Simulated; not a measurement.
# H2Ga2Ba, a composed functional: a self-consistent calculation at fixed positions

Program: an electronic-structure code (development build), plane waves with its own PAW datasets. The cell is a crystal's, with a point defect. It was generated, and needn't be a real material.

## Input

Lengths are in Å, energies in eV and positions fractional. Keys for the starting density, mixing and convergence are left out.

```yaml
crystal:
  lattice:
    - [2.248942, 3.891544, -0.004565]
    - [-2.250581, 3.892491, -0.007857]
    - [0.003561, -0.007759, 4.867147]
  atoms:
    - { symbol: H, position: [0.340211, 0.318466, 0.139845] }
    - { symbol: H, position: [0.682606, 0.667511, 0.865635] }
    - { symbol: Ga, position: [0.984722, 0.030127, 0.972589] }
    - { symbol: Ba, position: [0.325795, 0.32585, 0.495326] }
    - { symbol: Ga, position: [0.69873, 0.640021, 0.526396] }
kpoints:
  mp_grid: { grid: [5, 5, 4], shift: [0.5, 0.0, 0.0] }
magnetization:
  spin_polarized: false
scf:
  occupations: { method: fermi_dirac }
  lower_state_search: "off"
hamiltonian:
  pseudopotentials: { kind: paw }
  xc: { exchange: { rpbe: 0.58, b88: 0.42 }, correlation: lyp }
basis:
  ecutwfc: 420
```

## Result

- Free energy: -13567.4094 eV per cell, -2713.4819 eV per atom (its zero depends on the PAW datasets)
- Energy extrapolated to zero smearing: -13567.3817 eV per cell
- Valence electrons: 38
- k-points at the start of the run: 51
- Spin: not polarised

Electrons near each atom are the smooth valence density's integral over a sphere (radii in Å: H 0.66, Ga 1.40, Ba 1.40). The spheres may overlap, only waves up to 11 Å⁻¹ are summed, and the values aren't ionic charges.

| Atom | Electrons |
|---|---|
| H 1 | 0.76 |
| H 2 | 0.65 |
| Ga 3 | 11.65 |
| Ba 4 | 7.85 |
| Ga 5 | 12.44 |

Long-wave Fourier components of the smooth valence density, as its integral over the cell times exp(-iG·r), in electrons:

| h k l | d, Å | Re | Im |
|---|---|---|---|
| 0 0 1 | 4.867 | -5.32 | 3.41 |
| 0 1 0 | 3.896 | 0.41 | 1.37 |
| 1 0 0 | 3.895 | 3.81 | 6.24 |
| 1 1 0 | 3.892 | 0.84 | -5.46 |
| 0 1 -1 | 3.046 | 17.6 | -6.22 |
| 1 1 -1 | 3.044 | 12.8 | 3.22 |
| 1 0 -1 | 3.042 | 15.5 | -5.91 |
| 1 0 1 | 3.041 | 10.3 | -3.42 |
| 0 1 1 | 3.037 | 13.8 | -4.99 |
| 1 1 1 | 3.035 | 17.5 | 4.86 |
| 0 0 2 | 2.434 | 17.0 | 0.16 |
| 1 -1 0 | 2.250 | 17.2 | -0.72 |
| 1 2 0 | 2.248 | 17.6 | -0.86 |
| 2 1 0 | 2.247 | 17.8 | -1.62 |

This state isn't known to be the ground state.
